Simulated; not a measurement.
# CaSe, Hartree-Fock: a self-consistent calculation at fixed positions

Program: an electronic-structure code (development build), plane waves with its own PAW datasets. The cell is strained, with displaced atoms. It was generated, and needn't be a real material.

## Input

Lengths are in Å, energies in eV and positions fractional. Keys for the starting density, mixing and convergence are left out.

```yaml
crystal:
  lattice:
    - [-0.009788, 2.954864, 3.101121]
    - [3.072142, -0.000307, 3.091641]
    - [3.050408, 2.923649, 0.021427]
  atoms:
    - { symbol: Ca, position: [0.993573, 0.03363, 0.994888] }
    - { symbol: Se, position: [0.464898, 0.468881, 0.52697] }
kpoints:
  mp_grid: { grid: [3, 3, 3], shift: [0, 0, 0] }
magnetization:
  spin_polarized: false
scf:
  occupations: { method: fermi_dirac, width: 0.0148 }
hamiltonian:
  pseudopotentials: { kind: paw }
  xc: hf
basis:
  ecutwfc: 420
```

## Result

The hybrid ran on the mesh above. Its free energy and density were then corrected to a 5×5×5 mesh, by adding the change that a PBE run showed between the two meshes.

- Free energy: -7233.7688 eV per cell, -3616.8844 eV per atom (its zero depends on the PAW datasets)
- Valence electrons: 26
- k-points at the start of the run: 14
- Spin: not polarised

Electrons near each atom are the smooth valence density's integral over a sphere (radii in Å: Ca 1.40, Se 1.40). The spheres may overlap, only waves up to 11 Å⁻¹ are summed, and the values aren't ionic charges.

| Atom | Electrons |
|---|---|
| Ca 1 | 8.29 |
| Se 2 | 15.20 |

Long-wave Fourier components of the smooth valence density, as its integral over the cell times exp(-iG·r), in electrons:

| h k l | d, Å | Re | Im |
|---|---|---|---|
| 1 0 0 | 3.517 | -5.59 | -2.41 |
| 0 1 0 | 3.501 | -5.77 | -3.68 |
| 1 1 1 | 3.501 | -5.55 | -3.83 |
| 0 0 1 | 3.468 | -5.66 | 2.24 |
| 1 1 0 | 3.086 | 15.8 | 3.57 |
| 0 1 1 | 3.066 | 16.7 | -0.71 |
| 1 0 1 | 2.939 | 16.2 | 0.95 |
| 1 2 1 | 2.179 | 11.4 | 2.20 |
| 1 0 -1 | 2.171 | 11.7 | 3.21 |
| 2 1 1 | 2.139 | 11.2 | 3.32 |
| 1 -1 0 | 2.133 | 12.0 | 1.18 |
| 0 1 -1 | 2.117 | 11.4 | 1.97 |
| 1 1 2 | 2.111 | 11.9 | 0.21 |
| 2 2 1 | 1.857 | -2.53 | -5.33 |

This state isn't known to be the ground state.
